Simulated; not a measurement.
# Tb2O4, PBE +U: a self-consistent calculation at fixed positions

Program: an electronic-structure code (development build), plane waves with its own PAW datasets. The cell is a known structure type with other elements put in, at an estimated volume. It was generated, and needn't be a real material.

## Input

Lengths are in Å, energies in eV and positions fractional. Keys for the starting density, mixing and convergence are left out.

```yaml
crystal:
  lattice:
    - [2.58022925, 2.58022925, 0.0]
    - [-2.58022925, 2.58022925, 0.0]
    - [0.0, 0.0, 5.16045849]
  atoms:
    - { symbol: Tb, position: [0.0, 0.0, 0.0], spin: 7.0 }
    - { symbol: Tb, position: [0.5, 0.5, 0.5], spin: -7.0 }
    - { symbol: O, position: [0.5, 0.0, 0.25] }
    - { symbol: O, position: [0.0, 0.5, 0.75] }
    - { symbol: O, position: [0.5, 0.0, 0.75] }
    - { symbol: O, position: [0.0, 0.5, 0.25] }
kpoints:
  mp_grid: { grid: [5, 5, 4], shift: [0.5, 0.5, 0.0] }
magnetization:
  spin_polarized: true
scf:
  occupations: { method: fermi_dirac, width: 0.0173 }
hamiltonian:
  pseudopotentials: { kind: paw }
  xc: pbe
  hubbard:
    projectors: all-electron-ortho-atomic
    sites: [{ species: Tb, l: f, u_eff: 4.32 }]
basis:
  ecutwfc: 420
```

## Result

- Free energy: -22162.5272 eV per cell, -3693.7545 eV per atom (its zero depends on the PAW datasets)
- Energy extrapolated to zero smearing: -22162.5271 eV per cell
- Valence electrons: 62
- k-points at the start of the run: 18
- Spin: collinear
- Total spin moment of the cell: about 0.0 μB

Electrons near each atom are the smooth valence density's integral over a sphere (radii in Å: Tb 1.40, O 0.95). The spheres may overlap, only waves up to 11 Å⁻¹ are summed, and the values aren't ionic charges. The spin moments are the program's own, from other spheres that don't overlap.

| Atom | Electrons | Spin moment, μB |
|---|---|---|
| Tb 1 | 16.99 | 6.40 |
| Tb 2 | 16.99 | -6.40 |
| O 3 | 5.77 | 0.00 |
| O 4 | 5.77 | 0.00 |
| O 5 | 5.77 | 0.00 |
| O 6 | 5.77 | 0.00 |

Long-wave Fourier components of the smooth valence density, as its integral over the cell times exp(-iG·r), in electrons:

| h k l | d, Å | Re | Im |
|---|---|---|---|
| 0 1 1 | 2.979 | 22.7 | 0.00 |
| 0 1 -1 | 2.979 | 22.7 | 0.00 |
| 1 0 1 | 2.979 | 22.7 | 0.00 |
| 1 0 -1 | 2.979 | 22.7 | 0.00 |
| 1 -1 0 | 2.580 | 3.66 | 0.00 |
| 1 1 0 | 2.580 | 3.66 | 0.00 |
| 0 0 2 | 2.580 | 3.65 | 0.00 |
| 0 2 0 | 1.825 | 23.6 | 0.00 |
| 2 0 0 | 1.825 | 23.6 | 0.00 |
| 1 -1 2 | 1.825 | 23.6 | 0.00 |
| 1 -1 -2 | 1.825 | 23.6 | 0.00 |
| 1 1 2 | 1.825 | 23.6 | 0.00 |
| 1 1 -2 | 1.825 | 23.6 | 0.00 |
| 1 -2 1 | 1.556 | 9.65 | 0.00 |

This state isn't known to be the ground state. An open f shell has many self-consistent states, and a run often ends in a higher one.
